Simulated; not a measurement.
# Tb2Al4Si4, PBE: a self-consistent calculation at fixed positions

Program: an electronic-structure code (development build), plane waves with its own PAW datasets. The cell is strained, with displaced atoms. It was generated, and needn't be a real material.

## Input

Lengths are in Å, energies in eV and positions fractional. Keys for the starting density, mixing and convergence are left out.

```yaml
crystal:
  lattice:
    - [6.291946, 3.612682, 0.097199]
    - [-2.143533, 3.692734, -0.052921]
    - [0.118331, -0.028017, 6.674048]
  atoms:
    - { symbol: Tb, position: [0.996177, 0.000575, 0.998434], spin: 6.0 }
    - { symbol: Tb, position: [0.504028, 0.509587, 0.00948], spin: 6.0 }
    - { symbol: Al, position: [0.171543, 0.503279, 0.645912] }
    - { symbol: Al, position: [0.665876, 0.994427, 0.643587] }
    - { symbol: Al, position: [0.330712, 0.011503, 0.355287] }
    - { symbol: Al, position: [0.837646, 0.500441, 0.351419] }
    - { symbol: Si, position: [0.167155, 0.496462, 0.256829] }
    - { symbol: Si, position: [0.673905, 0.992933, 0.26268] }
    - { symbol: Si, position: [0.3316, 0.008736, 0.740079] }
    - { symbol: Si, position: [0.835573, 0.517643, 0.743847] }
kpoints:
  mp_grid: { grid: [3, 4, 3], shift: [0.5, 0.5, 0.0] }
magnetization:
  spin_polarized: true
scf:
  occupations: { method: cold, width: 0.1693 }
hamiltonian:
  pseudopotentials: { kind: paw }
  xc: pbe
basis:
  ecutwfc: 420
```

## Result

- Free energy: -24584.2545 eV per cell, -2458.4255 eV per atom (its zero depends on the PAW datasets)
- Energy extrapolated to zero smearing: -24584.2374 eV per cell
- Valence electrons: 66
- k-points at the start of the run: 18
- Spin: collinear
- Total spin moment of the cell: about 11.5 μB

Electrons near each atom are the smooth valence density's integral over a sphere (radii in Å: Tb 1.40, Al 1.40, Si 1.40). The spheres may overlap, only waves up to 11 Å⁻¹ are summed, and the values aren't ionic charges. The spin moments are the program's own, from other spheres that don't overlap.

| Atom | Electrons | Spin moment, μB |
|---|---|---|
| Tb 1 | 16.79 | 5.76 |
| Tb 2 | 16.77 | 5.76 |
| Al 3 | 2.13 | 0.00 |
| Al 4 | 2.12 | -0.01 |
| Al 5 | 2.12 | -0.01 |
| Al 6 | 2.15 | -0.01 |
| Si 7 | 3.49 | -0.01 |
| Si 8 | 3.50 | -0.02 |
| Si 9 | 3.48 | -0.01 |
| Si 10 | 3.47 | -0.01 |

Long-wave Fourier components of the smooth valence density, as its integral over the cell times exp(-iG·r), in electrons:

| h k l | d, Å | Re | Im |
|---|---|---|---|
| 1 0 0 | 7.253 | 0.22 | 0.79 |
| 0 0 1 | 6.671 | 27.5 | -0.86 |
| 1 0 1 | 4.976 | 0.25 | 1.71 |
| 1 0 -1 | 4.846 | 0.00 | -0.15 |
| 0 1 0 | 4.269 | 0.04 | 0.98 |
| 1 -1 0 | 3.686 | 21.5 | 0.79 |
| 1 1 0 | 3.672 | 20.6 | -0.66 |
| 0 1 -1 | 3.637 | 0.03 | -0.19 |
| 2 0 0 | 3.627 | 20.7 | 0.10 |
| 0 1 1 | 3.556 | -0.19 | 1.66 |
| 0 0 2 | 3.335 | 18.3 | -1.19 |
| 1 -1 1 | 3.275 | 28.7 | 0.17 |
| 1 1 -1 | 3.228 | 22.5 | -0.12 |
| 2 0 1 | 3.222 | 22.3 | -0.52 |

This state isn't known to be the ground state. An open f shell has many self-consistent states, and a run often ends in a higher one.
